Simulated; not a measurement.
# Tb2Pb2, r2SCAN +U: a self-consistent calculation at fixed positions

Program: an electronic-structure code (development build), plane waves with its own PAW datasets. The cell is a known structure type with other elements put in, at an estimated volume. It was generated, and needn't be a real material.

## Input

Lengths are in Å, energies in eV and positions fractional. Keys for the starting density, mixing and convergence are left out.

```yaml
crystal:
  lattice:
    - [3.18661479, 3.18661479, 6.37322957]
    - [6.37322957, 3.18661479, 3.18661479]
    - [3.18661479, 6.37322957, 3.18661479]
  atoms:
    - { symbol: Tb, position: [0.25, 0.25, 0.25], spin: 6.0 }
    - { symbol: Tb, position: [0.75, 0.75, 0.75], spin: -6.0 }
    - { symbol: Pb, position: [0.0, 0.0, 0.0] }
    - { symbol: Pb, position: [0.5, 0.5, 0.5] }
kpoints:
  mp_grid: { grid: [5, 5, 5], shift: [0.0, 0.0, 0.0] }
magnetization:
  spin_polarized: true
scf:
  occupations: { method: fermi_dirac }
hamiltonian:
  pseudopotentials: { kind: paw }
  xc: r2scan
  hubbard:
    projectors: all-electron-ortho-atomic
    sites: [{ species: Tb, l: f, u_eff: 5.61 }]
basis:
  ecutwfc: 500
```

## Result

- Free energy: -43757.3342 eV per cell, -10939.3335 eV per atom (its zero depends on the PAW datasets)
- Energy extrapolated to zero smearing: -43757.2929 eV per cell
- Valence electrons: 66
- k-points at the start of the run: 19
- Spin: collinear
- Total spin moment of the cell: about 0.0 μB

Electrons near each atom are the smooth valence density's integral over a sphere (radii in Å: Tb 1.40, Pb 1.40). The spheres may overlap, only waves up to 11 Å⁻¹ are summed, and the values aren't ionic charges. The spin moments are the program's own, from other spheres that don't overlap.

| Atom | Electrons | Spin moment, μB |
|---|---|---|
| Tb 1 | 16.61 | 6.25 |
| Tb 2 | 16.61 | -6.25 |
| Pb 3 | 12.23 | 0.00 |
| Pb 4 | 12.23 | 0.00 |

Long-wave Fourier components of the smooth valence density, as its integral over the cell times exp(-iG·r), in electrons:

| h k l | d, Å | Re | Im |
|---|---|---|---|
| 2 2 2 | 3.680 | -8.07 | 0.00 |
| 0 1 1 | 3.680 | -8.07 | 0.00 |
| 1 0 1 | 3.680 | -8.07 | 0.00 |
| 1 1 0 | 3.680 | -8.07 | 0.00 |
| 1 1 2 | 3.187 | 39.8 | 0.00 |
| 1 2 1 | 3.187 | 39.8 | 0.00 |
| 2 1 1 | 3.187 | 39.8 | 0.00 |
| 2 3 3 | 2.253 | 27.9 | 0.00 |
| 3 2 3 | 2.253 | 27.9 | 0.00 |
| 3 3 2 | 2.253 | 27.9 | 0.00 |
| 0 1 -1 | 2.253 | 27.9 | 0.00 |
| 1 0 -1 | 2.253 | 27.9 | 0.00 |
| 1 -1 0 | 2.253 | 27.9 | 0.00 |
| 4 3 3 | 1.922 | -6.64 | 0.00 |

This state isn't known to be the ground state. An open f shell has many self-consistent states, and a run often ends in a higher one.
